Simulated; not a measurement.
# Sr2H2BrI, PBE: a self-consistent calculation at fixed positions

Program: an electronic-structure code (development build), plane waves with its own PAW datasets. The cell is a crystal's, with a point defect. It was generated, and needn't be a real material.

## Input

Lengths are in Å, energies in eV and positions fractional. Keys for the starting density, mixing and convergence are left out.

```yaml
crystal:
  lattice:
    - [4.302279, 0.158977, -0.073466]
    - [0.158977, 4.360218, 0.056323]
    - [-0.142025, 0.108884, 8.296531]
  atoms:
    - { symbol: Sr, position: [0.992522, 0.48032, 0.197253] }
    - { symbol: Sr, position: [0.496139, 0.983891, 0.808975] }
    - { symbol: H, position: [0.977197, 0.018645, 0.998236] }
    - { symbol: H, position: [0.469067, 0.559629, 0.987255] }
    - { symbol: Br, position: [0.005738, 0.543247, 0.723687] }
    - { symbol: I, position: [0.540541, 0.017655, 0.294212] }
kpoints:
  mp_grid: { grid: [4, 4, 2], shift: [0.0, 0.5, 0.0] }
magnetization:
  spin_polarized: false
scf:
  occupations: { method: fermi_dirac }
  lower_state_search: "off"
hamiltonian:
  pseudopotentials: { kind: paw }
  xc: pbe
basis:
  ecutwfc: 420
```

## Result

- Free energy: -17422.6350 eV per cell, -2903.7725 eV per atom (its zero depends on the PAW datasets)
- Energy extrapolated to zero smearing: -17422.6350 eV per cell
- Valence electrons: 46
- k-points at the start of the run: 16
- Spin: not polarised

Electrons near each atom are the smooth valence density's integral over a sphere (radii in Å: Sr 1.40, H 0.66, Br 1.40, I 1.40). The spheres may overlap, only waves up to 11 Å⁻¹ are summed, and the values aren't ionic charges.

| Atom | Electrons |
|---|---|
| Sr 1 | 8.04 |
| Sr 2 | 8.00 |
| H 3 | 0.62 |
| H 4 | 0.62 |
| Br 5 | 6.14 |
| I 6 | 15.22 |

Long-wave Fourier components of the smooth valence density, as its integral over the cell times exp(-iG·r), in electrons:

| h k l | d, Å | Re | Im |
|---|---|---|---|
| 0 0 1 | 8.290 | 2.78 | -8.94 |
| 0 1 0 | 4.350 | 8.51 | -0.07 |
| 1 0 0 | 4.292 | -7.88 | 3.23 |
| 0 0 2 | 4.145 | -22.6 | 5.78 |
| 0 1 1 | 3.897 | -6.15 | -4.31 |
| 1 0 -1 | 3.868 | -1.20 | -5.18 |
| 0 1 -1 | 3.808 | 1.32 | 5.05 |
| 1 0 1 | 3.757 | 5.78 | 3.46 |
| 1 1 0 | 3.175 | -21.0 | 3.18 |
| 0 1 2 | 3.044 | -5.53 | 12.9 |
| 1 0 -2 | 3.036 | 6.59 | 10.2 |
| 1 1 -1 | 2.971 | -0.89 | -8.17 |
| 0 1 -2 | 2.960 | -5.78 | -11.4 |
| 1 1 1 | 2.959 | 3.93 | 4.71 |

This state isn't known to be the ground state.
